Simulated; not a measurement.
# As3Ti2Cu, PBE: a self-consistent calculation at fixed positions

Program: an electronic-structure code (development build), plane waves with its own PAW datasets. The cell is a known structure type with other elements put in, then strained and with its atoms displaced. It was generated, and needn't be a real material.

## Input

Lengths are in Å, energies in eV and positions fractional. Keys for the starting density, mixing and convergence are left out.

```yaml
crystal:
  lattice:
    - [3.765913, 0.01479, -0.039123]
    - [0.01479, 3.629182, -0.084996]
    - [-0.086191, -0.187255, 8.275252]
  atoms:
    - { symbol: As, position: [0.97079, 0.50054, 0.364041] }
    - { symbol: As, position: [0.517105, 0.006893, 0.619082] }
    - { symbol: Ti, position: [0.078556, 0.503028, 0.743156] }
    - { symbol: Ti, position: [0.555165, 0.996207, 0.296496] }
    - { symbol: As, position: [0.552307, 0.513768, 0.021437] }
    - { symbol: Cu, position: [0.972679, 0.987548, 0.003374] }
kpoints:
  mp_grid: { grid: [5, 5, 2], shift: [0.0, 0.5, 0.0] }
magnetization:
  spin_polarized: false
scf:
  occupations: { method: fermi_dirac }
  lower_state_search: "off"
hamiltonian:
  pseudopotentials: { kind: paw }
  xc: pbe
basis:
  ecutwfc: 420
```

## Result

- Free energy: -26194.9137 eV per cell, -4365.8189 eV per atom (its zero depends on the PAW datasets)
- Energy extrapolated to zero smearing: -26194.8398 eV per cell
- Valence electrons: 88
- k-points at the start of the run: 26
- Spin: not polarised

Electrons near each atom are the smooth valence density's integral over a sphere (radii in Å: As 1.40, Ti 1.40, Cu 1.40). The spheres may overlap, only waves up to 11 Å⁻¹ are summed, and the values aren't ionic charges.

| Atom | Electrons |
|---|---|
| As 1 | 14.11 |
| As 2 | 14.05 |
| Ti 3 | 10.61 |
| Ti 4 | 10.86 |
| As 5 | 14.07 |
| Cu 6 | 18.55 |

Long-wave Fourier components of the smooth valence density, as its integral over the cell times exp(-iG·r), in electrons:

| h k l | d, Å | Re | Im |
|---|---|---|---|
| 0 0 1 | 8.267 | 8.93 | -2.85 |
| 0 0 2 | 4.134 | 10.7 | 0.26 |
| 1 0 0 | 3.765 | 4.12 | 8.64 |
| 0 1 0 | 3.626 | 4.50 | 2.12 |
| 1 0 -1 | 3.453 | 0.01 | 3.55 |
| 1 0 1 | 3.400 | 15.4 | 3.06 |
| 0 1 -1 | 3.378 | 1.25 | 1.17 |
| 0 1 1 | 3.266 | 2.39 | 3.64 |
| 1 0 -2 | 2.812 | 3.90 | -10.1 |
| 0 1 -2 | 2.790 | 8.21 | 14.3 |
| 0 0 3 | 2.756 | 42.6 | -4.78 |
| 1 0 2 | 2.756 | 1.11 | 22.8 |
| 0 1 2 | 2.666 | 7.59 | -10.7 |
| 1 1 0 | 2.622 | -8.13 | 4.69 |

This state isn't known to be the ground state.
